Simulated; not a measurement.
# Pd6Lu2B2, PBE: a self-consistent calculation at fixed positions

Program: an electronic-structure code (development build), plane waves with its own PAW datasets. The cell is strained, with displaced atoms. It was generated, and needn't be a real material.

## Input

Lengths are in Å, energies in eV and positions fractional. Keys for the starting density, mixing and convergence are left out.

```yaml
crystal:
  lattice:
    - [4.125216, -0.020879, -4.216866]
    - [-0.055397, 4.187672, -0.034517]
    - [4.032137, -0.089914, 4.123786]
  atoms:
    - { symbol: Pd, position: [0.256813, 0.486864, 0.785478] }
    - { symbol: Pd, position: [0.743578, 0.548951, 0.276384] }
    - { symbol: Pd, position: [0.98864, 0.012809, 0.495804] }
    - { symbol: Pd, position: [0.48853, 0.029056, 0.003851] }
    - { symbol: Pd, position: [0.214104, 0.556414, 0.197792] }
    - { symbol: Pd, position: [0.763226, 0.536192, 0.718969] }
    - { symbol: Lu, position: [0.960978, 0.03529, 0.00784] }
    - { symbol: Lu, position: [0.520126, 0.974398, 0.534833] }
    - { symbol: B, position: [0.966984, 0.525951, 0.514155] }
    - { symbol: B, position: [0.473735, 0.514693, 0.003801] }
kpoints:
  mp_grid: { grid: [3, 4, 3], shift: [0.0, 0.0, 0.0] }
magnetization:
  spin_polarized: false
scf:
  occupations: { method: fermi_dirac }
  lower_state_search: "off"
hamiltonian:
  pseudopotentials: { kind: paw }
  xc: pbe
basis:
  ecutwfc: 420
```

## Result

- Free energy: -71615.2399 eV per cell, -7161.5240 eV per atom (its zero depends on the PAW datasets)
- Energy extrapolated to zero smearing: -71615.1446 eV per cell
- Valence electrons: 164
- k-points at the start of the run: 19
- Spin: not polarised

Electrons near each atom are the smooth valence density's integral over a sphere (radii in Å: Pd 1.40, Lu 1.40, B 1.15). The spheres may overlap, only waves up to 11 Å⁻¹ are summed, and the values aren't ionic charges.

| Atom | Electrons |
|---|---|
| Pd 1 | 17.93 |
| Pd 2 | 17.86 |
| Pd 3 | 17.69 |
| Pd 4 | 17.70 |
| Pd 5 | 17.78 |
| Pd 6 | 18.04 |
| Lu 7 | 23.03 |
| Lu 8 | 23.03 |
| B 9 | 4.13 |
| B 10 | 3.86 |

Long-wave Fourier components of the smooth valence density, as its integral over the cell times exp(-iG·r), in electrons:

| h k l | d, Å | Re | Im |
|---|---|---|---|
| 1 0 0 | 5.897 | 3.08 | 8.62 |
| 0 0 1 | 5.764 | 3.46 | 3.42 |
| 0 1 0 | 4.186 | 8.71 | 6.89 |
| 1 0 -1 | 4.169 | 6.89 | -6.14 |
| 1 0 1 | 4.077 | 7.90 | -19.9 |
| 0 1 -1 | 3.438 | -7.54 | -9.45 |
| 1 -1 0 | 3.426 | -0.06 | 10.8 |
| 1 1 0 | 3.401 | -6.06 | 2.16 |
| 0 1 1 | 3.338 | 3.02 | -7.18 |
| 1 1 -1 | 2.979 | 15.3 | 19.9 |
| 1 -1 1 | 2.961 | 6.22 | 9.44 |
| 2 0 0 | 2.949 | 12.1 | 5.01 |
| 1 -1 -1 | 2.929 | 10.5 | 8.09 |
| 0 0 2 | 2.882 | 16.8 | -11.7 |

This state isn't known to be the ground state.
